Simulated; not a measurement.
# Nb2Cu4S8K2, revPBE: a self-consistent calculation at fixed positions

Program: an electronic-structure code (development build), plane waves with its own PAW datasets. The cell is a known structure type with other elements put in, then strained and with its atoms displaced. It was generated, and needn't be a real material.

## Input

Lengths are in Å, energies in eV and positions fractional. Keys for the starting density, mixing and convergence are left out.

```yaml
crystal:
  lattice:
    - [-7.514409, 0.030878, 0.008926]
    - [-0.006612, -0.031476, 5.485581]
    - [-0.041255, 9.153456, 2.690569]
  atoms:
    - { symbol: Nb, position: [0.75009, 0.399761, 0.226213] }
    - { symbol: Nb, position: [0.262347, 0.612116, 0.781102] }
    - { symbol: Cu, position: [0.003561, 0.468513, 0.996917] }
    - { symbol: Cu, position: [0.489179, 0.454545, 0.990987] }
    - { symbol: S, position: [0.769209, 0.751055, 0.011507] }
    - { symbol: S, position: [0.254182, 0.77478, 0.991054] }
    - { symbol: K, position: [0.743257, 0.924278, 0.621944] }
    - { symbol: K, position: [0.246508, 0.572149, 0.36559] }
    - { symbol: S, position: [0.748619, 0.527974, 0.43895] }
    - { symbol: S, position: [0.251745, 0.962674, 0.567894] }
    - { symbol: Cu, position: [0.73898, 0.921938, 0.217179] }
    - { symbol: Cu, position: [0.249587, 0.092732, 0.774516] }
    - { symbol: S, position: [0.005832, 0.149023, 0.226837] }
    - { symbol: S, position: [0.974043, 0.344916, 0.796134] }
    - { symbol: S, position: [0.490821, 0.153787, 0.221784] }
    - { symbol: S, position: [0.502458, 0.382063, 0.771259] }
kpoints:
  mp_grid: { grid: [3, 4, 2], shift: [0.0, 0.0, 0.0] }
magnetization:
  spin_polarized: false
scf:
  occupations: { method: fermi_dirac }
  lower_state_search: "off"
hamiltonian:
  pseudopotentials: { kind: paw }
  xc: revpbe
basis:
  ecutwfc: 420
```

## Result

- Free energy: -45960.6541 eV per cell, -2872.5409 eV per atom (its zero depends on the PAW datasets)
- Energy extrapolated to zero smearing: -45960.6537 eV per cell
- Valence electrons: 168
- k-points at the start of the run: 14
- Spin: not polarised

Electrons near each atom are the smooth valence density's integral over a sphere (radii in Å: Nb 1.40, Cu 1.40, S 1.32, K 1.40). The spheres may overlap, only waves up to 11 Å⁻¹ are summed, and the values aren't ionic charges.

| Atom | Electrons |
|---|---|
| Nb 1 | 11.53 |
| Nb 2 | 11.57 |
| Cu 3 | 18.72 |
| Cu 4 | 18.64 |
| S 5 | 5.36 |
| S 6 | 5.38 |
| K 7 | 7.79 |
| K 8 | 7.80 |
| S 9 | 5.35 |
| S 10 | 5.37 |
| Cu 11 | 18.68 |
| Cu 12 | 18.70 |
| S 13 | 5.38 |
| S 14 | 5.30 |
| S 15 | 5.42 |
| S 16 | 5.52 |

Long-wave Fourier components of the smooth valence density, as its integral over the cell times exp(-iG·r), in electrons:

| h k l | d, Å | Re | Im |
|---|---|---|---|
| 0 0 1 | 9.168 | 40.9 | 1.04 |
| 1 0 0 | 7.514 | -1.82 | -1.22 |
| 1 0 1 | 5.835 | 48.9 | -2.38 |
| 1 0 -1 | 5.788 | -47.0 | -0.72 |
| 0 1 0 | 5.272 | -19.8 | -6.11 |
| 0 1 1 | 5.239 | -25.9 | -7.20 |
| 0 0 2 | 4.584 | -17.6 | 2.08 |
| 1 -1 0 | 4.316 | 5.17 | 3.85 |
| 1 1 0 | 4.316 | -5.92 | 4.06 |
| 1 1 1 | 4.307 | 13.0 | 2.06 |
| 1 -1 -1 | 4.288 | -13.2 | -5.65 |
| 0 1 -1 | 4.106 | -33.9 | -7.54 |
| 0 1 2 | 4.059 | -39.1 | -11.3 |
| 1 0 2 | 3.928 | 26.9 | 0.41 |

This state isn't known to be the ground state.
